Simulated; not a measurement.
# PrCe7O16, r2SCAN: a self-consistent calculation at fixed positions

Program: an electronic-structure code (development build), plane waves with its own PAW datasets. The cell is a crystal's, with a point defect. It was generated, and needn't be a real material.

## Input

Lengths are in Å, energies in eV and positions fractional. Keys for the starting density, mixing and convergence are left out.

```yaml
crystal:
  lattice:
    - [0.0, 5.48318651, 5.48318651]
    - [5.48318651, 0.0, 5.48318651]
    - [5.48318651, 5.48318651, 0.0]
  atoms:
    - { symbol: Pr, position: [0.0, 0.0, 0.0], spin: 1.0 }
    - { symbol: Ce, position: [0.0, 0.0, 0.5] }
    - { symbol: Ce, position: [0.0, 0.5, 0.0] }
    - { symbol: Ce, position: [0.0, 0.5, 0.5] }
    - { symbol: Ce, position: [0.5, 0.0, 0.0] }
    - { symbol: Ce, position: [0.5, 0.0, 0.5] }
    - { symbol: Ce, position: [0.5, 0.5, 0.0] }
    - { symbol: Ce, position: [0.5, 0.5, 0.5] }
    - { symbol: O, position: [0.12950366, 0.12950366, 0.12950366] }
    - { symbol: O, position: [0.12950366, 0.12950366, 0.611489021] }
    - { symbol: O, position: [0.12950366, 0.611489021, 0.12950366] }
    - { symbol: O, position: [0.125, 0.625, 0.625] }
    - { symbol: O, position: [0.611489021, 0.12950366, 0.12950366] }
    - { symbol: O, position: [0.625, 0.125, 0.625] }
    - { symbol: O, position: [0.625, 0.625, 0.125] }
    - { symbol: O, position: [0.625, 0.625, 0.625] }
    - { symbol: O, position: [0.375, 0.375, 0.375] }
    - { symbol: O, position: [0.375, 0.375, 0.875] }
    - { symbol: O, position: [0.375, 0.875, 0.375] }
    - { symbol: O, position: [0.388510979, 0.87049634, 0.87049634] }
    - { symbol: O, position: [0.875, 0.375, 0.375] }
    - { symbol: O, position: [0.87049634, 0.388510979, 0.87049634] }
    - { symbol: O, position: [0.87049634, 0.87049634, 0.388510979] }
    - { symbol: O, position: [0.87049634, 0.87049634, 0.87049634] }
kpoints:
  mp_grid: { grid: [3, 3, 3], shift: [0.0, 0.0, 0.0] }
magnetization:
  spin_polarized: true
scf:
  occupations: { method: gaussian, width: 0.0183 }
hamiltonian:
  pseudopotentials: { kind: paw }
  xc: r2scan
basis:
  ecutwfc: 500
```

## Result

- Free energy: -62219.9171 eV per cell, -2592.4965 eV per atom (its zero depends on the PAW datasets)
- Energy extrapolated to zero smearing: -62219.9171 eV per cell
- Valence electrons: 193
- k-points at the start of the run: 14 (the crystal's symmetry wasn't imposed)
- Spin: collinear
- Total spin moment of the cell: about 1.0 μB

Electrons near each atom are the smooth valence density's integral over a sphere (radii in Å: Pr 1.40, Ce 1.40, O 0.95). The spheres may overlap, only waves up to 11 Å⁻¹ are summed, and the values aren't ionic charges. The spin moments are the program's own, from other spheres that don't overlap.

| Atom | Electrons | Spin moment, μB |
|---|---|---|
| Pr 1 | 10.26 | 1.27 |
| Ce 2 | 9.35 | 0.00 |
| Ce 3 | 9.35 | 0.01 |
| Ce 4 | 9.35 | 0.01 |
| Ce 5 | 9.35 | 0.00 |
| Ce 6 | 9.35 | 0.00 |
| Ce 7 | 9.35 | 0.01 |
| Ce 8 | 9.32 | 0.00 |
| O 9 | 5.70 | -0.05 |
| O 10 | 5.70 | -0.05 |
| O 11 | 5.70 | -0.02 |
| O 12 | 5.70 | 0.00 |
| O 13 | 5.70 | -0.05 |
| O 14 | 5.70 | -0.01 |
| O 15 | 5.70 | 0.00 |
| O 16 | 5.70 | 0.00 |
| O 17 | 5.70 | 0.00 |
| O 18 | 5.70 | 0.00 |
| O 19 | 5.70 | -0.01 |
| O 20 | 5.70 | -0.05 |
| O 21 | 5.70 | 0.00 |
| O 22 | 5.70 | -0.02 |
| O 23 | 5.70 | -0.05 |
| O 24 | 5.70 | -0.05 |

Long-wave Fourier components of the smooth valence density, as its integral over the cell times exp(-iG·r), in electrons:

| h k l | d, Å | Re | Im |
|---|---|---|---|
| 0 0 1 | 6.331 | -0.39 | 0.00 |
| 0 1 0 | 6.331 | -0.41 | 0.00 |
| 1 0 0 | 6.331 | -0.39 | 0.00 |
| 1 1 1 | 6.331 | -0.39 | 0.00 |
| 0 1 1 | 5.483 | -1.56 | 0.00 |
| 1 0 1 | 5.483 | -1.56 | 0.00 |
| 1 1 0 | 5.483 | -1.56 | 0.00 |
| 0 1 -1 | 3.877 | 1.14 | 0.00 |
| 1 0 -1 | 3.877 | 1.16 | 0.00 |
| 1 1 2 | 3.877 | 1.16 | 0.00 |
| 1 2 1 | 3.877 | 1.14 | 0.00 |
| 1 -1 0 | 3.877 | 1.14 | 0.00 |
| 2 1 1 | 3.877 | 1.16 | 0.00 |
| 0 1 2 | 3.307 | 0.76 | 0.00 |

This state isn't known to be the ground state. An open f shell has many self-consistent states, and a run often ends in a higher one.
